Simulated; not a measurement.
# GeRb2Br6, PBE: a self-consistent calculation at fixed positions

Program: an electronic-structure code (development build), plane waves with its own PAW datasets. The cell is a known structure type with other elements put in, then strained and with its atoms displaced. It was generated, and needn't be a real material.

## Input

Lengths are in Å, energies in eV and positions fractional. Keys for the starting density, mixing and convergence are left out.

```yaml
crystal:
  lattice:
    - [0.01297, 5.216626, 5.315589]
    - [5.211784, 0.04272, 5.285839]
    - [5.293234, 5.268326, -0.03873]
  atoms:
    - { symbol: Ge, position: [0.014929, 0.985258, 0.990221] }
    - { symbol: Rb, position: [0.254758, 0.232485, 0.245868] }
    - { symbol: Rb, position: [0.811144, 0.740348, 0.704689] }
    - { symbol: Br, position: [0.774886, 0.190108, 0.202809] }
    - { symbol: Br, position: [0.226208, 0.764966, 0.250498] }
    - { symbol: Br, position: [0.242393, 0.760752, 0.710857] }
    - { symbol: Br, position: [0.70112, 0.226166, 0.727047] }
    - { symbol: Br, position: [0.268563, 0.280535, 0.760851] }
    - { symbol: Br, position: [0.715643, 0.811483, 0.215502] }
kpoints:
  mp_grid: { grid: [3, 3, 3], shift: [0.0, 0.5, 0.0] }
magnetization:
  spin_polarized: false
scf:
  occupations: { method: fermi_dirac }
  lower_state_search: "off"
hamiltonian:
  pseudopotentials: { kind: paw }
  xc: pbe
basis:
  ecutwfc: 420
```

## Result

- Free energy: -27536.3769 eV per cell, -3059.5974 eV per atom (its zero depends on the PAW datasets)
- Energy extrapolated to zero smearing: -27536.3406 eV per cell
- Valence electrons: 74
- k-points at the start of the run: 14
- Spin: not polarised

Electrons near each atom are the smooth valence density's integral over a sphere (radii in Å: Ge 1.40, Rb 1.40, Br 1.40). The spheres may overlap, only waves up to 11 Å⁻¹ are summed, and the values aren't ionic charges.

| Atom | Electrons |
|---|---|
| Ge 1 | 12.86 |
| Rb 2 | 7.44 |
| Rb 3 | 7.45 |
| Br 4 | 6.23 |
| Br 5 | 6.09 |
| Br 6 | 6.01 |
| Br 7 | 6.00 |
| Br 8 | 5.99 |
| Br 9 | 6.10 |

Long-wave Fourier components of the smooth valence density, as its integral over the cell times exp(-iG·r), in electrons:

| h k l | d, Å | Re | Im |
|---|---|---|---|
| 0 0 1 | 6.142 | 11.6 | 0.68 |
| 1 1 1 | 6.083 | 7.50 | 0.81 |
| 1 0 0 | 6.061 | 13.2 | -1.91 |
| 0 1 0 | 6.016 | 17.5 | 1.26 |
| 1 1 0 | 5.320 | 9.17 | 7.78 |
| 0 1 1 | 5.245 | 10.3 | -6.74 |
| 1 0 1 | 5.221 | 8.88 | 0.71 |
| 1 0 -1 | 3.759 | 12.2 | -1.29 |
| 1 1 2 | 3.734 | 15.0 | -5.01 |
| 0 1 -1 | 3.729 | 13.5 | 1.74 |
| 2 1 1 | 3.723 | 14.2 | -2.89 |
| 1 2 1 | 3.711 | 14.1 | 5.16 |
| 1 -1 0 | 3.667 | 12.4 | -2.49 |
| 1 1 -1 | 3.216 | 12.5 | -1.04 |

This state isn't known to be the ground state.
